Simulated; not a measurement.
# Cu2Bi4S8, r2SCAN +U: a self-consistent calculation at fixed positions

Program: an electronic-structure code (development build), plane waves with its own PAW datasets. The cell is a known structure type with other elements put in, at an estimated volume. It was generated, and needn't be a real material.

## Input

Lengths are in Å, energies in eV and positions fractional. Keys for the starting density, mixing and convergence are left out.

```yaml
crystal:
  lattice:
    - [0.0, 5.43345, 5.43345]
    - [5.43345, 0.0, 5.43345]
    - [5.43345, 5.43345, 0.0]
  atoms:
    - { symbol: Cu, position: [0.125, 0.125, 0.125] }
    - { symbol: Cu, position: [0.875, 0.875, 0.875] }
    - { symbol: Bi, position: [0.5, 0.5, 0.5] }
    - { symbol: Bi, position: [0.0, 0.5, 0.5] }
    - { symbol: Bi, position: [0.5, 0.5, 0.0] }
    - { symbol: Bi, position: [0.5, 0.0, 0.5] }
    - { symbol: S, position: [0.25739, 0.25739, 0.25739] }
    - { symbol: S, position: [0.27217, 0.74261, 0.74261] }
    - { symbol: S, position: [0.25739, 0.25739, 0.72783] }
    - { symbol: S, position: [0.74261, 0.27217, 0.74261] }
    - { symbol: S, position: [0.72783, 0.25739, 0.25739] }
    - { symbol: S, position: [0.74261, 0.74261, 0.74261] }
    - { symbol: S, position: [0.25739, 0.72783, 0.25739] }
    - { symbol: S, position: [0.74261, 0.74261, 0.27217] }
kpoints:
  mp_grid: { grid: [3, 3, 3], shift: [0.0, 0.0, 0.0] }
magnetization:
  spin_polarized: false
scf:
  occupations: { method: cold, width: 0.1199 }
  lower_state_search: "off"
hamiltonian:
  pseudopotentials: { kind: paw }
  xc: r2scan
  hubbard:
    projectors: all-electron-ortho-atomic
    sites: [{ species: Cu, l: d, u: 6.07, j: 0.61 }]
basis:
  ecutwfc: 500
```

## Result

- Free energy: -70153.6555 eV per cell, -5010.9754 eV per atom (its zero depends on the PAW datasets)
- Energy extrapolated to zero smearing: -70153.6461 eV per cell
- Valence electrons: 146
- k-points at the start of the run: 4
- Spin: not polarised

Electrons near each atom are the smooth valence density's integral over a sphere (radii in Å: Cu 1.40, Bi 1.40, S 1.32). The spheres may overlap, only waves up to 11 Å⁻¹ are summed, and the values aren't ionic charges.

| Atom | Electrons |
|---|---|
| Cu 1 | 18.28 |
| Cu 2 | 18.28 |
| Bi 3 | 12.82 |
| Bi 4 | 12.82 |
| Bi 5 | 12.82 |
| Bi 6 | 12.82 |
| S 7 | 5.40 |
| S 8 | 5.40 |
| S 9 | 5.40 |
| S 10 | 5.40 |
| S 11 | 5.40 |
| S 12 | 5.40 |
| S 13 | 5.40 |
| S 14 | 5.40 |

Eigenvalues of the Hubbard occupation matrices (for one spin):

- Cu 1 3d: 0.99 0.99 0.99 0.99 0.99
- Cu 2 3d: 0.99 0.99 0.99 0.99 0.99

Long-wave Fourier components of the smooth valence density, as its integral over the cell times exp(-iG·r), in electrons:

| h k l | d, Å | Re | Im |
|---|---|---|---|
| 0 0 1 | 6.274 | -2.68 | 0.00 |
| 0 1 0 | 6.274 | -2.68 | 0.00 |
| 1 0 0 | 6.274 | -2.68 | 0.00 |
| 1 1 1 | 6.274 | 2.68 | 0.00 |
| 0 1 -1 | 3.842 | 32.2 | 0.00 |
| 1 0 -1 | 3.842 | 32.2 | 0.00 |
| 1 1 2 | 3.842 | -32.2 | 0.00 |
| 1 2 1 | 3.842 | -32.2 | 0.00 |
| 1 -1 0 | 3.842 | 32.2 | 0.00 |
| 2 1 1 | 3.842 | -32.2 | 0.00 |
| 0 1 2 | 3.276 | -37.9 | 0.00 |
| 0 2 1 | 3.276 | -37.9 | 0.00 |
| 1 0 2 | 3.276 | -37.9 | 0.00 |
| 1 1 -1 | 3.276 | 37.9 | 0.00 |

This state isn't known to be the ground state.
